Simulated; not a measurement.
# Ba2BiInO6, a composed functional: a self-consistent calculation at fixed positions

Program: an electronic-structure code (development build), plane waves with its own PAW datasets. The cell is a known structure type with other elements put in, at an estimated volume. It was generated, and needn't be a real material.

## Input

Lengths are in Å, energies in eV and positions fractional. Keys for the starting density, mixing and convergence are left out.

```yaml
crystal:
  lattice:
    - [-4.335855, 4.335875, 0.0]
    - [4.335855, 0.0, 4.335875]
    - [4.335855, 4.335875, 0.0]
  atoms:
    - { symbol: Ba, position: [0.25, 0.5, 0.25] }
    - { symbol: Ba, position: [0.75, 0.5, 0.75] }
    - { symbol: Bi, position: [0.0, 0.0, 0.0] }
    - { symbol: In, position: [0.5, 0.0, 0.5] }
    - { symbol: O, position: [0.73129, 0.0, 0.26871] }
    - { symbol: O, position: [0.26871, 0.0, 0.26871] }
    - { symbol: O, position: [0.26871, 0.0, 0.73129] }
    - { symbol: O, position: [0.73129, 0.0, 0.73129] }
    - { symbol: O, position: [0.26871, 0.53742, 0.73129] }
    - { symbol: O, position: [0.73129, 0.46258, 0.26871] }
kpoints:
  mp_grid: { grid: [2, 3, 2], shift: [0, 0, 0] }
magnetization:
  spin_polarized: false
scf:
  occupations: { method: fermi_dirac, width: 0.0333 }
hamiltonian:
  pseudopotentials: { kind: paw }
  xc: { preset: r2scan0, exx: 0.126 }
basis:
  ecutwfc: 500
```

## Result

The hybrid ran on the mesh above. Its free energy and density were then corrected to a 4×4×4 mesh, by adding the change that an r2SCAN run showed between the two meshes.

- Free energy: -33363.3336 eV per cell, -3336.3334 eV per atom (its zero depends on the PAW datasets)
- Valence electrons: 84
- k-points at the start of the run: 6
- Spin: not polarised

Electrons near each atom are the smooth valence density's integral over a sphere (radii in Å: Ba 1.40, Bi 1.40, In 1.40, O 0.95). The spheres may overlap, only waves up to 11 Å⁻¹ are summed, and the values aren't ionic charges.

| Atom | Electrons |
|---|---|
| Ba 1 | 7.30 |
| Ba 2 | 7.30 |
| Bi 3 | 12.55 |
| In 4 | 12.32 |
| O 5 | 5.65 |
| O 6 | 5.65 |
| O 7 | 5.65 |
| O 8 | 5.65 |
| O 9 | 5.65 |
| O 10 | 5.65 |

Long-wave Fourier components of the smooth valence density, as its integral over the cell times exp(-iG·r), in electrons:

| h k l | d, Å | Re | Im |
|---|---|---|---|
| 0 0 1 | 5.007 | -2.83 | 0.00 |
| 0 1 1 | 5.007 | -2.83 | 0.00 |
| 1 0 0 | 5.007 | -2.83 | 0.00 |
| 1 -1 0 | 5.007 | -2.83 | 0.00 |
| 0 1 0 | 4.336 | 19.7 | 0.00 |
| 1 0 1 | 4.336 | 19.7 | 0.00 |
| 1 -1 -1 | 4.336 | 19.7 | 0.00 |
| 1 1 1 | 3.066 | 13.8 | 0.00 |
| 1 -2 -1 | 3.066 | 13.8 | 0.00 |
| 0 1 2 | 3.066 | 13.9 | 0.00 |
| 1 0 -1 | 3.066 | 13.8 | 0.00 |
| 1 -1 1 | 3.066 | 13.8 | 0.00 |
| 2 -1 0 | 3.066 | 13.9 | 0.00 |
| 0 1 -1 | 2.615 | 1.00 | 0.00 |

This state isn't known to be the ground state.
